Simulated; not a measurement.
# HfH2F6, a composed functional: a self-consistent calculation at fixed positions

Program: an electronic-structure code (development build), plane waves with its own PAW datasets. The cell is a known structure type with other elements put in, then strained and with its atoms displaced. It was generated, and needn't be a real material.

## Input

Lengths are in Å, energies in eV and positions fractional. Keys for the starting density, mixing and convergence are left out.

```yaml
crystal:
  lattice:
    - [2.391656, 4.074164, -0.019095]
    - [-2.520778, 4.148713, -0.037863]
    - [0.017524, -0.030704, 4.558356]
  atoms:
    - { symbol: Hf, position: [0.006959, 0.002298, 0.056522] }
    - { symbol: H, position: [0.308438, 0.319834, 0.464003] }
    - { symbol: H, position: [0.684749, 0.69439, 0.525865] }
    - { symbol: F, position: [0.99516, 0.285594, 0.23043] }
    - { symbol: F, position: [0.714473, 0.001143, 0.296732] }
    - { symbol: F, position: [0.309494, 0.67797, 0.295361] }
    - { symbol: F, position: [0.701195, 0.342798, 0.747463] }
    - { symbol: F, position: [0.298674, 0.003912, 0.735725] }
    - { symbol: F, position: [0.012353, 0.671417, 0.773944] }
kpoints:
  mp_grid: { grid: [4, 4, 4], shift: [0.0, 0.0, 0.0] }
magnetization:
  spin_polarized: false
scf:
  occupations: { method: fermi_dirac, width: 0.0125 }
  lower_state_search: "off"
hamiltonian:
  pseudopotentials: { kind: paw }
  xc: { exchange: r2scan, correlation: pbesol }
basis:
  ecutwfc: 500
```

## Result

- Free energy: -20642.3586 eV per cell, -2293.5954 eV per atom (its zero depends on the PAW datasets)
- Energy extrapolated to zero smearing: -20642.3586 eV per cell
- Valence electrons: 70
- k-points at the start of the run: 36
- Spin: not polarised

Electrons near each atom are the smooth valence density's integral over a sphere (radii in Å: Hf 1.40, H 0.66, F 0.96). The spheres may overlap, only waves up to 11 Å⁻¹ are summed, and the values aren't ionic charges.

| Atom | Electrons |
|---|---|
| Hf 1 | 26.53 |
| H 2 | 0.20 |
| H 3 | 0.22 |
| F 4 | 7.31 |
| F 5 | 6.90 |
| F 6 | 6.80 |
| F 7 | 6.72 |
| F 8 | 6.75 |
| F 9 | 6.74 |

Long-wave Fourier components of the smooth valence density, as its integral over the cell times exp(-iG·r), in electrons:

| h k l | d, Å | Re | Im |
|---|---|---|---|
| 0 0 1 | 4.558 | 16.1 | -6.56 |
| 0 1 0 | 4.274 | 22.1 | -0.59 |
| 1 0 0 | 4.160 | 25.0 | -0.90 |
| 1 1 0 | 4.110 | 24.8 | -2.55 |
| 0 1 -1 | 3.139 | 15.8 | 6.64 |
| 0 1 1 | 3.097 | 14.0 | -9.58 |
| 1 0 -1 | 3.073 | 19.0 | 5.86 |
| 1 1 -1 | 3.073 | 13.6 | 5.88 |
| 1 0 1 | 3.071 | 19.8 | -6.87 |
| 1 1 1 | 3.032 | 16.9 | -9.93 |
| 1 -1 0 | 2.455 | 2.94 | 0.06 |
| 1 2 0 | 2.425 | -0.86 | -1.75 |
| 2 1 0 | 2.362 | 3.06 | -0.73 |
| 0 0 2 | 2.279 | -14.5 | -4.94 |

This state isn't known to be the ground state.
